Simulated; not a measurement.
# S2Sm4, PBE: a self-consistent calculation at fixed positions

Program: an electronic-structure code (development build), plane waves with its own PAW datasets. The cell is a known structure type with other elements put in, then strained and with its atoms displaced. It was generated, and needn't be a real material.

## Input

Lengths are in Å, energies in eV and positions fractional. Keys for the starting density, mixing and convergence are left out.

```yaml
crystal:
  lattice:
    - [5.415612, 0.016861, 0.018346]
    - [-2.693204, 4.640938, 0.001199]
    - [0.022837, 0.014908, 6.78336]
  atoms:
    - { symbol: S, position: [0.357386, 0.668409, 0.195444] }
    - { symbol: S, position: [0.656385, 0.344074, 0.782488] }
    - { symbol: Sm, position: [0.274657, 0.601327, 0.725764] }
    - { symbol: Sm, position: [0.681173, 0.299058, 0.269463] }
    - { symbol: Sm, position: [0.927649, 0.999653, 0.005658] }
    - { symbol: Sm, position: [0.993154, 0.014432, 0.5335] }
kpoints:
  mp_grid: { grid: [4, 4, 3], shift: [0.5, 0.5, 0.0] }
magnetization:
  spin_polarized: false
scf:
  occupations: { method: fermi_dirac }
  lower_state_search: "off"
hamiltonian:
  pseudopotentials: { kind: paw }
  xc: pbe
basis:
  ecutwfc: 420
```

## Result

- Free energy: -34768.7233 eV per cell, -5794.7872 eV per atom (its zero depends on the PAW datasets)
- Energy extrapolated to zero smearing: -34767.2935 eV per cell
- Valence electrons: 76
- k-points at the start of the run: 24
- Spin: not polarised

Electrons near each atom are the smooth valence density's integral over a sphere (radii in Å: S 1.32, Sm 1.40). The spheres may overlap, only waves up to 11 Å⁻¹ are summed, and the values aren't ionic charges.

| Atom | Electrons |
|---|---|
| S 1 | 5.18 |
| S 2 | 5.17 |
| Sm 3 | 13.78 |
| Sm 4 | 13.74 |
| Sm 5 | 13.79 |
| Sm 6 | 13.83 |

Long-wave Fourier components of the smooth valence density, as its integral over the cell times exp(-iG·r), in electrons:

| h k l | d, Å | Re | Im |
|---|---|---|---|
| 0 0 1 | 6.783 | -0.73 | 2.56 |
| 1 0 0 | 4.692 | 10.9 | 5.08 |
| 1 -1 0 | 4.667 | 5.00 | 9.53 |
| 0 1 0 | 4.649 | 6.15 | -5.23 |
| 1 0 1 | 3.874 | 13.1 | 9.31 |
| 1 -1 1 | 3.851 | -9.78 | 7.98 |
| 1 0 -1 | 3.845 | -15.7 | -0.56 |
| 0 1 1 | 3.843 | -9.08 | -2.02 |
| 1 -1 -1 | 3.838 | 10.2 | -1.59 |
| 0 1 -1 | 3.827 | 11.0 | 5.49 |
| 0 0 2 | 3.392 | -5.80 | -5.96 |
| 1 0 2 | 2.759 | 15.3 | 0.13 |
| 1 -1 2 | 2.748 | 31.1 | -0.63 |
| 0 1 2 | 2.746 | 30.3 | 0.14 |

This state isn't known to be the ground state.
